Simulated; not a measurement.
# W2O4, r2SCAN +U: a self-consistent calculation at fixed positions

Program: an electronic-structure code (development build), plane waves with its own PAW datasets. The cell is a known structure type with other elements put in, at an estimated volume. It was generated, and needn't be a real material.

## Input

Lengths are in Å, energies in eV and positions fractional. Keys for the starting density, mixing and convergence are left out.

```yaml
crystal:
  lattice:
    - [4.62971387, 0.0, 0.0]
    - [0.0, 4.62971387, 0.0]
    - [0.0, 0.0, 3.04335018]
  atoms:
    - { symbol: W, position: [0.0, 0.0, 0.0], spin: 2.0 }
    - { symbol: W, position: [0.5, 0.5, 0.5], spin: 2.0 }
    - { symbol: O, position: [0.304, 0.304, 0.0] }
    - { symbol: O, position: [0.696, 0.696, 0.0] }
    - { symbol: O, position: [0.804, 0.196, 0.5] }
    - { symbol: O, position: [0.196, 0.804, 0.5] }
kpoints:
  mp_grid: { grid: [4, 4, 6], shift: [0.5, 0.5, 0.0] }
magnetization:
  spin_polarized: true
scf:
  occupations: { method: gaussian, width: 0.0175 }
hamiltonian:
  pseudopotentials: { kind: paw }
  xc: r2scan
  hubbard:
    projectors: all-electron-ortho-atomic
    sites: [{ species: W, l: d, u_eff: 3.72 }]
basis:
  ecutwfc: 500
```

## Result

- Free energy: -23063.0606 eV per cell, -3843.8434 eV per atom (its zero depends on the PAW datasets)
- Energy extrapolated to zero smearing: -23063.0606 eV per cell
- Valence electrons: 52
- k-points at the start of the run: 12
- Spin: collinear
- Total spin moment of the cell: about 4.0 μB

Electrons near each atom are the smooth valence density's integral over a sphere (radii in Å: W 1.40, O 0.95). The spheres may overlap, only waves up to 11 Å⁻¹ are summed, and the values aren't ionic charges. The spin moments are the program's own, from other spheres that don't overlap.

| Atom | Electrons | Spin moment, μB |
|---|---|---|
| W 1 | 13.09 | 0.99 |
| W 2 | 13.09 | 0.99 |
| O 3 | 5.94 | 0.03 |
| O 4 | 5.94 | 0.03 |
| O 5 | 5.94 | 0.03 |
| O 6 | 5.94 | 0.03 |

Long-wave Fourier components of the smooth valence density, as its integral over the cell times exp(-iG·r), in electrons:

| h k l | d, Å | Re | Im |
|---|---|---|---|
| 1 1 0 | 3.274 | 17.9 | 0.00 |
| 1 -1 0 | 3.274 | 17.9 | 0.00 |
| 0 1 1 | 2.543 | 6.44 | 0.00 |
| 0 1 -1 | 2.543 | 6.44 | 0.00 |
| 1 0 1 | 2.543 | 6.44 | 0.00 |
| 1 0 -1 | 2.543 | 6.44 | 0.00 |
| 0 2 0 | 2.315 | -0.93 | 0.00 |
| 2 0 0 | 2.315 | -0.93 | 0.00 |
| 1 1 1 | 2.229 | -12.5 | 0.00 |
| 1 1 -1 | 2.229 | -12.5 | 0.00 |
| 1 -1 1 | 2.229 | 12.5 | 0.00 |
| 1 -1 -1 | 2.229 | 12.5 | 0.00 |
| 1 2 0 | 2.071 | 7.63 | 0.00 |
| 1 -2 0 | 2.071 | -7.63 | 0.00 |

This state isn't known to be the ground state.
